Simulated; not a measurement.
# Li4Cl4, a composed functional: a self-consistent calculation at fixed positions

Program: an electronic-structure code (development build), plane waves with its own PAW datasets. The cell is strained, with displaced atoms. It was generated, and needn't be a real material.

## Input

Lengths are in Å, energies in eV and positions fractional. Keys for the starting density, mixing and convergence are left out.

```yaml
crystal:
  lattice:
    - [-2.537448, 2.468965, 5.247231]
    - [2.485056, -2.505436, 5.23927]
    - [2.629013, 2.604962, -0.022216]
  atoms:
    - { symbol: Li, position: [0.999262, 0.993206, 0.010258] }
    - { symbol: Li, position: [0.994948, 0.497743, 0.484048] }
    - { symbol: Li, position: [0.479909, 0.992844, 0.498586] }
    - { symbol: Li, position: [0.512743, 0.491814, 0.952457] }
    - { symbol: Cl, position: [0.244184, 0.249724, 0.99176] }
    - { symbol: Cl, position: [0.227692, 0.758683, 0.541629] }
    - { symbol: Cl, position: [0.741991, 0.250981, 0.499888] }
    - { symbol: Cl, position: [0.766264, 0.769848, 0.003167] }
kpoints:
  mp_grid: { grid: [3, 3, 5], shift: [0.5, 0.5, 0.5] }
magnetization:
  spin_polarized: false
scf:
  occupations: { method: fermi_dirac }
  lower_state_search: "off"
hamiltonian:
  pseudopotentials: { kind: paw }
  xc: { exchange: r2scan, correlation: pbesol }
total_charge: 1
basis:
  ecutwfc: 500
```

## Result

- Free energy: -5185.9507 eV per cell, -648.2438 eV per atom (its zero depends on the PAW datasets)
- Energy extrapolated to zero smearing: -5185.8517 eV per cell
- Valence electrons: 39
- k-points at the start of the run: 23
- Spin: not polarised

Electrons near each atom are the smooth valence density's integral over a sphere (radii in Å: Li 1.40, Cl 1.28). The spheres may overlap, only waves up to 11 Å⁻¹ are summed, and the values aren't ionic charges.

| Atom | Electrons |
|---|---|
| Li 1 | 2.70 |
| Li 2 | 2.56 |
| Li 3 | 2.54 |
| Li 4 | 2.56 |
| Cl 5 | 6.16 |
| Cl 6 | 6.17 |
| Cl 7 | 6.16 |
| Cl 8 | 6.16 |

Long-wave Fourier components of the smooth valence density, as its integral over the cell times exp(-iG·r), in electrons:

| h k l | d, Å | Re | Im |
|---|---|---|---|
| 1 0 0 | 5.867 | 1.39 | 0.00 |
| 0 1 0 | 5.856 | 1.04 | -0.01 |
| 1 1 0 | 5.243 | 0.17 | 1.34 |
| 0 0 1 | 3.701 | 0.06 | 1.57 |
| 1 -1 0 | 3.534 | 0.08 | -1.39 |
| 1 0 -1 | 3.151 | -0.90 | 0.90 |
| 2 1 0 | 3.136 | -1.07 | 0.97 |
| 1 2 0 | 3.131 | -1.37 | 0.07 |
| 0 1 1 | 3.130 | -0.27 | -0.42 |
| 0 1 -1 | 3.127 | 1.06 | 0.50 |
| 1 0 1 | 3.110 | 1.48 | -0.56 |
| 1 1 -1 | 3.041 | -6.81 | -0.80 |
| 1 1 1 | 3.006 | -6.71 | 2.10 |
| 2 0 0 | 2.933 | -6.27 | -0.55 |

This state isn't known to be the ground state.
